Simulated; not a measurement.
# TmSe2, PBE: a self-consistent calculation at fixed positions

Program: an electronic-structure code (development build), plane waves with its own PAW datasets. The cell is a known structure type with other elements put in, then strained and with its atoms displaced. It was generated, and needn't be a real material.

## Input

Lengths are in Å, energies in eV and positions fractional. Keys for the starting density, mixing and convergence are left out.

```yaml
crystal:
  lattice:
    - [3.760772, 0.005694, 0.004294]
    - [-1.875454, 3.26004, -0.003335]
    - [0.007443, -0.002378, 6.522349]
  atoms:
    - { symbol: Tm, position: [0.033212, 0.054312, 0.970538] }
    - { symbol: Se, position: [0.302701, 0.625283, 0.249894] }
    - { symbol: Se, position: [0.644015, 0.317173, 0.770192] }
kpoints:
  mp_grid: { grid: [6, 6, 3], shift: [0.5, 0.5, 0.5] }
magnetization:
  spin_polarized: false
scf:
  occupations: { method: fermi_dirac }
  lower_state_search: "off"
hamiltonian:
  pseudopotentials: { kind: paw }
  xc: pbe
basis:
  ecutwfc: 420
```

## Result

- Free energy: -23851.6316 eV per cell, -7950.5439 eV per atom (its zero depends on the PAW datasets)
- Energy extrapolated to zero smearing: -23851.4748 eV per cell
- Valence electrons: 55
- k-points at the start of the run: 54
- Spin: not polarised

Electrons near each atom are the smooth valence density's integral over a sphere (radii in Å: Tm 1.40, Se 1.40). The spheres may overlap, only waves up to 11 Å⁻¹ are summed, and the values aren't ionic charges.

| Atom | Electrons |
|---|---|
| Tm 1 | 21.24 |
| Se 2 | 14.89 |
| Se 3 | 15.28 |

Long-wave Fourier components of the smooth valence density, as its integral over the cell times exp(-iG·r), in electrons:

| h k l | d, Å | Re | Im |
|---|---|---|---|
| 0 0 1 | 6.522 | 22.2 | 3.71 |
| 0 1 0 | 3.263 | 2.73 | -7.93 |
| 1 0 0 | 3.263 | 5.27 | -5.22 |
| 0 0 2 | 3.261 | -7.13 | 8.85 |
| 1 -1 0 | 3.254 | 5.93 | 2.28 |
| 1 0 1 | 2.920 | -3.85 | -2.42 |
| 0 1 -1 | 2.919 | -4.49 | -12.2 |
| 0 1 1 | 2.917 | 31.9 | -0.51 |
| 1 0 -1 | 2.916 | 31.8 | -1.77 |
| 1 -1 1 | 2.915 | 33.0 | 3.39 |
| 1 -1 -1 | 2.909 | -4.20 | -1.77 |
| 1 0 2 | 2.308 | 19.3 | 2.31 |
| 0 1 -2 | 2.307 | 17.6 | -6.14 |
| 1 -1 2 | 2.306 | 21.6 | 4.95 |

This state isn't known to be the ground state.
